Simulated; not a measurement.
# Ca4Si2, PBE: a self-consistent calculation at fixed positions

Program: an electronic-structure code (development build), plane waves with its own PAW datasets. The cell is a crystal's, with a point defect. It was generated, and needn't be a real material.

## Input

Lengths are in Å, energies in eV and positions fractional. Keys for the starting density, mixing and convergence are left out.

```yaml
crystal:
  lattice:
    - [2.820617, 4.864289, -0.008206]
    - [-2.688431, 4.787972, -0.040052]
    - [0.041469, -0.036281, 7.219328]
  atoms:
    - { symbol: Ca, position: [0.325613, 0.386691, 0.287066] }
    - { symbol: Si, position: [0.690113, 0.644776, 0.769188] }
    - { symbol: Ca, position: [0.972659, 0.028958, 0.058083] }
    - { symbol: Si, position: [0.02631, 0.022052, 0.549647] }
    - { symbol: Ca, position: [0.391702, 0.320792, 0.789094] }
    - { symbol: Ca, position: [0.698572, 0.654637, 0.301432] }
kpoints:
  mp_grid: { grid: [4, 4, 3], shift: [0.0, 0.5, 0.5] }
magnetization:
  spin_polarized: false
scf:
  occupations: { method: fermi_dirac }
  lower_state_search: "off"
hamiltonian:
  pseudopotentials: { kind: paw }
  xc: pbe
basis:
  ecutwfc: 420
```

## Result

- Free energy: -8537.3286 eV per cell, -1422.8881 eV per atom (its zero depends on the PAW datasets)
- Energy extrapolated to zero smearing: -8537.2409 eV per cell
- Valence electrons: 48
- k-points at the start of the run: 24
- Spin: not polarised

Electrons near each atom are the smooth valence density's integral over a sphere (radii in Å: Ca 1.40, Si 1.40). The spheres may overlap, only waves up to 11 Å⁻¹ are summed, and the values aren't ionic charges.

| Atom | Electrons |
|---|---|
| Ca 1 | 8.45 |
| Si 2 | 2.81 |
| Ca 3 | 8.38 |
| Si 4 | 2.76 |
| Ca 5 | 8.37 |
| Ca 6 | 8.43 |

Long-wave Fourier components of the smooth valence density, as its integral over the cell times exp(-iG·r), in electrons:

| h k l | d, Å | Re | Im |
|---|---|---|---|
| 0 0 1 | 7.219 | 2.80 | -7.15 |
| 1 0 0 | 4.841 | -2.72 | -1.02 |
| 1 1 0 | 4.825 | 0.60 | 5.62 |
| 0 1 0 | 4.727 | -4.80 | -5.19 |
| 1 1 -1 | 4.030 | 9.00 | 1.09 |
| 1 0 1 | 4.030 | 7.45 | -2.71 |
| 1 0 -1 | 4.011 | 1.28 | 2.57 |
| 1 1 1 | 3.992 | 2.39 | 3.16 |
| 0 1 -1 | 3.982 | 0.82 | -5.75 |
| 0 1 1 | 3.928 | 10.8 | -0.20 |
| 0 0 2 | 3.609 | -11.9 | 4.92 |
| 1 1 -2 | 2.904 | 12.2 | 1.81 |
| 1 0 2 | 2.901 | 13.3 | -5.20 |
| 0 1 -2 | 2.890 | 12.9 | 11.4 |

This state isn't known to be the ground state.
